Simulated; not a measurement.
# BP, r2SCAN: a self-consistent calculation at fixed positions

Program: an electronic-structure code (development build), plane waves with its own PAW datasets. The cell is a known structure type with other elements put in, then strained and with its atoms displaced. It was generated, and needn't be a real material.

## Input

Lengths are in Å, energies in eV and positions fractional. Keys for the starting density, mixing and convergence are left out.

```yaml
crystal:
  lattice:
    - [0.02843, 2.314931, 2.296074]
    - [2.280971, 0.037228, 2.287276]
    - [2.31573, 2.340892, 0.002468]
  atoms:
    - { symbol: B, position: [0.984372, 0.013404, 0.996422] }
    - { symbol: P, position: [0.274913, 0.253407, 0.238497] }
kpoints:
  mp_grid: { grid: [7, 7, 7], shift: [0.5, 0.0, 0.0] }
magnetization:
  spin_polarized: false
scf:
  occupations: { method: fermi_dirac }
  lower_state_search: "off"
hamiltonian:
  pseudopotentials: { kind: paw }
  xc: r2scan
basis:
  ecutwfc: 500
```

## Result

- Free energy: -916.5266 eV per cell, -458.2633 eV per atom (its zero depends on the PAW datasets)
- Energy extrapolated to zero smearing: -916.5265 eV per cell
- Valence electrons: 8
- k-points at the start of the run: 172
- Spin: not polarised

Electrons near each atom are the smooth valence density's integral over a sphere (radii in Å: B 1.15, P 1.39). The spheres may overlap, only waves up to 11 Å⁻¹ are summed, and the values aren't ionic charges.

| Atom | Electrons |
|---|---|
| B 1 | 3.23 |
| P 2 | 5.15 |

Long-wave Fourier components of the smooth valence density, as its integral over the cell times exp(-iG·r), in electrons:

| h k l | d, Å | Re | Im |
|---|---|---|---|
| 1 1 1 | 2.675 | 1.35 | 1.38 |
| 0 0 1 | 2.672 | 1.31 | -1.31 |
| 1 0 0 | 2.632 | 0.99 | -1.16 |
| 0 1 0 | 2.618 | 1.13 | -1.35 |
| 1 0 1 | 2.309 | 0.01 | 0.17 |
| 1 1 0 | 2.290 | 0.04 | 0.17 |
| 0 1 1 | 2.284 | 0.03 | -0.09 |
| 1 1 2 | 1.646 | 0.10 | 0.02 |
| 2 1 1 | 1.630 | 0.01 | 0.07 |
| 0 1 -1 | 1.622 | 0.03 | 0.00 |
| 1 0 -1 | 1.619 | -0.02 | 0.05 |
| 1 2 1 | 1.615 | 0.04 | 0.01 |
| 1 -1 0 | 1.602 | -0.06 | 0.04 |
| 2 1 2 | 1.402 | -0.06 | 0.30 |

This state isn't known to be the ground state.
